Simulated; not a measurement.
# NiCl2, a composed functional: a self-consistent calculation at fixed positions

Program: an electronic-structure code (development build), plane waves with its own PAW datasets. The cell is a known structure type with other elements put in, at an estimated volume. It was generated, and needn't be a real material.

## Input

Lengths are in Å, energies in eV and positions fractional. Keys for the starting density, mixing and convergence are left out.

```yaml
crystal:
  lattice:
    - [3.56945055, 0.0, 0.0]
    - [-1.78472577, 3.0912356, 0.0]
    - [-1.78472577, 1.03040855, 5.78076411]
  atoms:
    - { symbol: Ni, position: [0.0, 0.0, 0.0], spin: 2.0 }
    - { symbol: Cl, position: [0.58833, 0.41167, 0.765], spin: 0.0 }
    - { symbol: Cl, position: [0.41167, 0.58833, 0.235], spin: 0.0 }
kpoints:
  mp_grid: { grid: [4, 4, 2], shift: [0, 0, 0] }
magnetization:
  spin_polarized: true
scf:
  occupations: { method: methfessel_paxton, width: 0.0412 }
hamiltonian:
  pseudopotentials: { kind: paw }
  xc:
    exchange: pbe
    correlation: pbe
    exx: { coeff: 0.223, omega: 0.236 }
basis:
  ecutwfc: 420
```

## Result

The hybrid ran on the mesh above. Its free energy and density were then corrected to a 6×6×3 mesh, by adding the change that a PBE run showed between the two meshes.

- Free energy: -8001.2209 eV per cell, -2667.0736 eV per atom (its zero depends on the PAW datasets)
- Valence electrons: 32
- k-points at the start of the run: 14
- Spin: collinear
- Total spin moment of the cell: about 2.0 μB

Electrons near each atom are the smooth valence density's integral over a sphere (radii in Å: Ni 1.38, Cl 1.28). The spheres may overlap, only waves up to 11 Å⁻¹ are summed, and the values aren't ionic charges. The spin moments are the program's own, from other spheres that don't overlap.

| Atom | Electrons | Spin moment, μB |
|---|---|---|
| Ni 1 | 17.07 | 1.69 |
| Cl 2 | 6.25 | 0.14 |
| Cl 3 | 6.25 | 0.14 |

Long-wave Fourier components of the smooth valence density, as its integral over the cell times exp(-iG·r), in electrons:

| h k l | d, Å | Re | Im |
|---|---|---|---|
| 0 0 1 | 5.781 | 17.4 | 0.00 |
| 0 1 0 | 3.043 | 7.43 | 0.00 |
| 1 0 0 | 3.043 | 7.43 | 0.00 |
| 1 -1 -1 | 3.043 | 7.44 | 0.00 |
| 0 1 1 | 2.912 | 16.2 | 0.00 |
| 1 -1 0 | 2.912 | 16.2 | 0.00 |
| 1 0 -1 | 2.912 | 16.2 | 0.00 |
| 0 0 2 | 2.890 | 6.74 | 0.00 |
| 1 0 1 | 2.517 | 9.07 | 0.00 |
| 0 1 -1 | 2.517 | 9.07 | 0.00 |
| 1 -1 -2 | 2.517 | 9.07 | 0.00 |
| 0 1 2 | 2.308 | 15.6 | 0.00 |
| 1 0 -2 | 2.308 | 15.6 | 0.00 |
| 1 -1 1 | 2.308 | 15.6 | 0.00 |

This state isn't known to be the ground state.
